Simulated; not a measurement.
# O4Ag4Rb4, a composed functional: a self-consistent calculation at fixed positions

Program: an electronic-structure code (development build), plane waves with its own PAW datasets. The cell is a slab in vacuum. It was generated, and needn't be a real material.

## Input

Lengths are in Å, energies in eV and positions fractional. Keys for the starting density, mixing and convergence are left out.

```yaml
crystal:
  lattice:
    - [5.761254, 0.0, 0.0]
    - [-2.885955, -7.109541, 0.0]
    - [0.0, 0.0, 19.915958]
  atoms:
    - { symbol: O, position: [0.634543, 0.776288, 0.278787] }
    - { symbol: O, position: [0.357807, 0.224545, 0.274994] }
    - { symbol: O, position: [0.348854, 0.199567, 0.077395] }
    - { symbol: O, position: [0.64888, 0.77691, 0.08003] }
    - { symbol: Ag, position: [0.358554, 0.210715, 0.180085] }
    - { symbol: Ag, position: [0.513992, 0.495862, 0.072128] }
    - { symbol: Ag, position: [0.635952, 0.798757, 0.173777] }
    - { symbol: Ag, position: [0.496622, 0.490547, 0.280719] }
    - { symbol: Rb, position: [0.848017, 0.188781, 0.065773] }
    - { symbol: Rb, position: [0.146447, 0.808231, 0.070139] }
    - { symbol: Rb, position: [0.182699, 0.82303, 0.285635] }
    - { symbol: Rb, position: [0.815959, 0.192315, 0.292129] }
kpoints:
  mp_grid: { grid: [4, 3, 1], shift: [0.5, 0.0, 0.0] }
magnetization:
  spin_polarized: false
scf:
  occupations: { method: fermi_dirac }
  lower_state_search: "off"
hamiltonian:
  pseudopotentials: { kind: paw }
  xc: { exchange: { rpbe: 0.22, slater: 0.78 }, correlation: vwn5 }
basis:
  ecutwfc: 420
```

## Result

- Free energy: -45055.7349 eV per cell, -3754.6446 eV per atom (its zero depends on the PAW datasets)
- Energy extrapolated to zero smearing: -45055.7344 eV per cell
- Valence electrons: 136
- k-points at the start of the run: 6
- Spin: not polarised

Electrons near each atom are the smooth valence density's integral over a sphere (radii in Å: O 0.95, Ag 1.40, Rb 1.40). The spheres may overlap, only waves up to 11 Å⁻¹ are summed, and the values aren't ionic charges.

| Atom | Electrons |
|---|---|
| O 1 | 5.55 |
| O 2 | 5.70 |
| O 3 | 5.55 |
| O 4 | 5.65 |
| Ag 5 | 18.43 |
| Ag 6 | 18.20 |
| Ag 7 | 18.40 |
| Ag 8 | 18.42 |
| Rb 9 | 7.46 |
| Rb 10 | 7.47 |
| Rb 11 | 7.47 |
| Rb 12 | 7.46 |

Long-wave Fourier components of the smooth valence density, as the integral over the cell of the density times exp(-iG·r), in electrons:

| h k l | d, Å | Re | Im |
|---|---|---|---|
| 0 0 1 | 19.916 | 50.3 | -102 |
| 0 0 2 | 9.958 | -36.2 | -47.2 |
| 0 1 0 | 7.109 | -9.10 | -1.78 |
| 0 1 1 | 6.696 | -3.87 | 5.36 |
| 0 1 -1 | 6.696 | -0.73 | -4.32 |
| 0 0 3 | 6.639 | 0.07 | -0.42 |
| 0 1 2 | 5.786 | -0.82 | -1.89 |
| 0 1 -2 | 5.786 | -3.65 | 5.08 |
| 1 -1 0 | 5.341 | 50.1 | -2.47 |
| 1 0 0 | 5.338 | -55.0 | 0.67 |
| 1 -1 1 | 5.159 | 18.9 | -40.1 |
| 1 -1 -1 | 5.159 | 22.0 | 37.3 |
| 1 0 1 | 5.156 | -20.2 | 45.3 |
| 1 0 -1 | 5.156 | -19.2 | -42.5 |

This state isn't known to be the ground state.
